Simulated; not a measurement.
# Eu2Cr2P2F2, r2SCAN: a self-consistent calculation at fixed positions

Program: an electronic-structure code (development build), plane waves with its own PAW datasets. The cell is a known structure type with other elements put in, at an estimated volume. It was generated, and needn't be a real material.

## Input

Lengths are in Å, energies in eV and positions fractional. Keys for the starting density, mixing and convergence are left out.

```yaml
crystal:
  lattice:
    - [4.04136196, 0.0, 0.0]
    - [0.0, 4.04136196, 0.0]
    - [0.0, 0.0, 8.97760623]
  atoms:
    - { symbol: Eu, position: [0.5, 0.0, 0.16119] }
    - { symbol: Eu, position: [0.0, 0.5, 0.83881] }
    - { symbol: Cr, position: [0.0, 0.0, 0.5] }
    - { symbol: Cr, position: [0.5, 0.5, 0.5] }
    - { symbol: P, position: [0.0, 0.5, 0.3411] }
    - { symbol: P, position: [0.5, 0.0, 0.6589] }
    - { symbol: F, position: [0.0, 0.0, 0.0] }
    - { symbol: F, position: [0.5, 0.5, 0.0] }
kpoints:
  mp_grid: { grid: [5, 5, 2], shift: [0.0, 0.0, 0.0] }
magnetization:
  spin_polarized: false
scf:
  occupations: { method: fermi_dirac }
hamiltonian:
  pseudopotentials: { kind: paw }
  xc: r2scan
basis:
  ecutwfc: 500
```

## Result

- Free energy: -27457.7634 eV per cell, -3432.2204 eV per atom (its zero depends on the PAW datasets)
- Energy extrapolated to zero smearing: -27457.5652 eV per cell
- Valence electrons: 86
- k-points at the start of the run: 26 (the crystal's symmetry wasn't imposed)
- Spin: not polarised

Electrons near each atom are the smooth valence density's integral over a sphere (radii in Å: Eu 1.40, Cr 1.40, P 1.39, F 0.96). The spheres may overlap, only waves up to 11 Å⁻¹ are summed, and the values aren't ionic charges.

| Atom | Electrons |
|---|---|
| Eu 1 | 14.64 |
| Eu 2 | 14.64 |
| Cr 3 | 13.33 |
| Cr 4 | 13.33 |
| P 5 | 4.66 |
| P 6 | 4.66 |
| F 7 | 6.75 |
| F 8 | 6.75 |

Long-wave Fourier components of the smooth valence density, as its integral over the cell times exp(-iG·r), in electrons:

| h k l | d, Å | Re | Im |
|---|---|---|---|
| 0 0 1 | 8.978 | -1.35 | 0.00 |
| 0 0 2 | 4.489 | 21.7 | 0.00 |
| 0 1 1 | 3.685 | -0.01 | -14.7 |
| 0 1 -1 | 3.685 | 0.01 | 14.7 |
| 1 0 1 | 3.685 | 0.00 | 14.7 |
| 1 0 -1 | 3.685 | 0.00 | -14.7 |
| 0 1 2 | 3.003 | -0.01 | -20.5 |
| 0 1 -2 | 3.003 | 0.01 | 20.5 |
| 1 0 2 | 3.003 | 0.00 | 20.5 |
| 1 0 -2 | 3.003 | 0.00 | -20.5 |
| 0 0 3 | 2.993 | -23.3 | 0.00 |
| 1 1 0 | 2.858 | 7.07 | 0.01 |
| 1 -1 0 | 2.858 | 7.07 | -0.01 |
| 1 1 1 | 2.723 | -14.9 | 0.01 |

This state isn't known to be the ground state.
